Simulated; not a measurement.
# Cu2CaS2, PBE0: a self-consistent calculation at fixed positions

Program: an electronic-structure code (development build), plane waves with its own PAW datasets. The cell matches entry 4001658 of the Crystallography Open Database, at 1.003 times its volume per atom.

## Input

Lengths are in Å, energies in eV and positions fractional. Keys for the starting density, mixing and convergence are left out.

```yaml
crystal:
  lattice:
    - [1.971766, 3.415199, 0.0]
    - [-1.971766, 3.415199, 0.0]
    - [0.0, 0.0, 6.528848]
  atoms:
    - { symbol: Cu, position: [0.3333, 0.3334, 0.37649], spin: 1.0 }
    - { symbol: Cu, position: [0.6667, 0.6666, 0.62351], spin: 1.0 }
    - { symbol: Ca, position: [0.0, 0.0, 0.0] }
    - { symbol: S, position: [0.3333, 0.3334, 0.7463] }
    - { symbol: S, position: [0.6667, 0.6666, 0.2537] }
kpoints:
  mp_grid: { grid: [3, 3, 2], shift: [0, 0, 0] }
magnetization:
  spin_polarized: true
scf:
  occupations: { method: fermi_dirac }
hamiltonian:
  pseudopotentials: { kind: paw }
  xc: pbe0
basis:
  ecutwfc: 420
```

## Result

The hybrid ran on the mesh above. Its free energy and density were then corrected to a 5×5×3 mesh, by adding the change that a PBE run showed between the two meshes.

- Free energy: -16877.4566 eV per cell, -3375.4913 eV per atom (its zero depends on the PAW datasets)
- Valence electrons: 60
- k-points at the start of the run: 8
- Spin: collinear, with every site's spin moment under 0.01 μB

Electrons near each atom are the smooth valence density's integral over a sphere (radii in Å: Cu 1.40, Ca 1.40, S 1.32). The spheres may overlap, only waves up to 11 Å⁻¹ are summed, and the values aren't ionic charges.

| Atom | Electrons |
|---|---|
| Cu 1 | 18.59 |
| Cu 2 | 18.59 |
| Ca 3 | 8.45 |
| S 4 | 5.50 |
| S 5 | 5.50 |

Long-wave Fourier components of the smooth valence density, as its integral over the cell times exp(-iG·r), in electrons:

| h k l | d, Å | Re | Im |
|---|---|---|---|
| 0 0 1 | 6.529 | -17.2 | 0.00 |
| 1 0 0 | 3.415 | -12.5 | 0.00 |
| 1 1 0 | 3.415 | -12.5 | 0.00 |
| 0 1 0 | 3.415 | -12.5 | 0.00 |
| 0 0 2 | 3.264 | 0.46 | 0.00 |
| 1 0 1 | 3.026 | 2.97 | 0.00 |
| 1 0 -1 | 3.026 | 29.3 | 0.00 |
| 1 1 1 | 3.026 | 29.3 | 0.00 |
| 1 1 -1 | 3.026 | 2.97 | 0.00 |
| 0 1 1 | 3.026 | 2.99 | 0.00 |
| 0 1 -1 | 3.026 | 29.3 | 0.00 |
| 1 0 2 | 2.360 | 28.0 | 0.00 |
| 1 0 -2 | 2.360 | -16.6 | 0.00 |
| 1 1 2 | 2.360 | -16.6 | 0.00 |

This state isn't known to be the ground state.
